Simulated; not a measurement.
# Pd2Br, r2SCAN: a self-consistent calculation at fixed positions

Program: an electronic-structure code (development build), plane waves with its own PAW datasets. The cell is a known structure type with other elements put in, at an estimated volume. It was generated, and needn't be a real material.

## Input

Lengths are in Å, energies in eV and positions fractional. Keys for the starting density, mixing and convergence are left out.

```yaml
crystal:
  lattice:
    - [0.0, 0.0, 4.207673]
    - [3.215151, 0.0, 0.0]
    - [1.607576, 4.661192, -2.103837]
  atoms:
    - { symbol: Pd, position: [0.339, 0.661, 0.678] }
    - { symbol: Pd, position: [0.661, 0.339, 0.322] }
    - { symbol: Br, position: [0.0, 0.0, 0.0] }
kpoints:
  mp_grid: { grid: [5, 6, 4], shift: [0.5, 0.5, 0.5] }
magnetization:
  spin_polarized: false
scf:
  occupations: { method: fermi_dirac }
  lower_state_search: "off"
hamiltonian:
  pseudopotentials: { kind: paw }
  xc: r2scan
basis:
  ecutwfc: 500
```

## Result

- Free energy: -16762.9499 eV per cell, -5587.6500 eV per atom (its zero depends on the PAW datasets)
- Energy extrapolated to zero smearing: -16762.8568 eV per cell
- Valence electrons: 43
- k-points at the start of the run: 60
- Spin: not polarised

Electrons near each atom are the smooth valence density's integral over a sphere (radii in Å: Pd 1.40, Br 1.40). The spheres may overlap, only waves up to 11 Å⁻¹ are summed, and the values aren't ionic charges.

| Atom | Electrons |
|---|---|
| Pd 1 | 16.93 |
| Pd 2 | 16.93 |
| Br 3 | 5.97 |

Long-wave Fourier components of the smooth valence density, as its integral over the cell times exp(-iG·r), in electrons:

| h k l | d, Å | Re | Im |
|---|---|---|---|
| 0 0 1 | 4.661 | -8.21 | 0.00 |
| 1 0 0 | 3.835 | -10.5 | 0.00 |
| 1 0 -1 | 3.835 | -10.5 | 0.00 |
| 0 1 1 | 3.039 | -9.65 | 0.00 |
| 0 1 0 | 3.039 | -9.65 | 0.00 |
| 1 1 0 | 2.555 | 22.2 | 0.00 |
| 1 -1 -1 | 2.555 | 22.2 | 0.00 |
| 1 0 -2 | 2.500 | 21.5 | 0.00 |
| 1 0 1 | 2.500 | 21.6 | 0.00 |
| 0 0 2 | 2.331 | -9.79 | 0.00 |
| 1 1 1 | 2.240 | -6.36 | 0.00 |
| 1 1 -1 | 2.240 | -6.36 | 0.00 |
| 1 -1 0 | 2.240 | -6.36 | 0.00 |
| 1 -1 -2 | 2.240 | -6.36 | 0.00 |

This state isn't known to be the ground state.
